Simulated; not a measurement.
# Te6Cr2Ge2, r2SCAN: a self-consistent calculation at fixed positions

Program: an electronic-structure code (development build), plane waves with its own PAW datasets. The cell matches entry 1543733 of the Crystallography Open Database, at 0.977 times its volume per atom.

## Input

Lengths are in Å, energies in eV and positions fractional. Keys for the starting density, mixing and convergence are left out.

```yaml
crystal:
  lattice:
    - [6.756753, 0.0, 0.0]
    - [-3.378376, 5.851522, 0.0]
    - [-3.378376, 1.950507, 6.762339]
  atoms:
    - { symbol: Te, position: [0.9112, 0.7188, 0.7446] }
    - { symbol: Te, position: [0.2812, 0.4478, 0.7446] }
    - { symbol: Te, position: [0.5522, 0.0888, 0.7446] }
    - { symbol: Te, position: [0.0888, 0.2812, 0.2554] }
    - { symbol: Te, position: [0.7188, 0.5522, 0.2554] }
    - { symbol: Te, position: [0.4478, 0.9112, 0.2554] }
    - { symbol: Cr, position: [0.3302, 0.6698, 0.9906] }
    - { symbol: Cr, position: [0.6698, 0.3302, 0.0094] }
    - { symbol: Ge, position: [0.059, 0.941, 0.177] }
    - { symbol: Ge, position: [0.941, 0.059, 0.823] }
kpoints:
  mp_grid: { grid: [3, 3, 3], shift: [0.0, 0.0, 0.5] }
magnetization:
  spin_polarized: false
scf:
  occupations: { method: fermi_dirac }
  lower_state_search: "off"
hamiltonian:
  pseudopotentials: { kind: paw }
  xc: r2scan
basis:
  ecutwfc: 500
```

## Result

- Free energy: -57338.5788 eV per cell, -5733.8579 eV per atom (its zero depends on the PAW datasets)
- Energy extrapolated to zero smearing: -57338.3745 eV per cell
- Valence electrons: 152
- k-points at the start of the run: 6
- Spin: not polarised

Electrons near each atom are the smooth valence density's integral over a sphere (radii in Å: Te 1.40, Cr 1.40, Ge 1.40). The spheres may overlap, only waves up to 11 Å⁻¹ are summed, and the values aren't ionic charges.

| Atom | Electrons |
|---|---|
| Te 1 | 14.18 |
| Te 2 | 14.18 |
| Te 3 | 14.18 |
| Te 4 | 14.18 |
| Te 5 | 14.18 |
| Te 6 | 14.18 |
| Cr 7 | 13.10 |
| Cr 8 | 13.10 |
| Ge 9 | 13.22 |
| Ge 10 | 13.22 |

Long-wave Fourier components of the smooth valence density, as its integral over the cell times exp(-iG·r), in electrons:

| h k l | d, Å | Re | Im |
|---|---|---|---|
| 0 0 1 | 6.762 | 33.9 | 0.00 |
| 0 1 0 | 5.622 | 3.20 | 0.00 |
| 1 0 0 | 5.622 | 3.20 | 0.00 |
| 1 -1 -1 | 5.622 | 3.20 | 0.00 |
| 0 1 1 | 5.069 | 1.87 | 0.00 |
| 1 0 -1 | 5.069 | 1.87 | 0.00 |
| 1 -1 0 | 5.069 | 1.87 | 0.00 |
| 0 1 -1 | 3.833 | -4.09 | 0.00 |
| 1 0 1 | 3.833 | -4.09 | 0.00 |
| 1 -1 -2 | 3.833 | -4.09 | 0.00 |
| 0 0 2 | 3.381 | -54.0 | 0.00 |
| 1 -2 -1 | 3.378 | 10.7 | 0.00 |
| 1 1 0 | 3.378 | 10.7 | 0.00 |
| 2 -1 -1 | 3.378 | 10.7 | 0.00 |

This state isn't known to be the ground state.
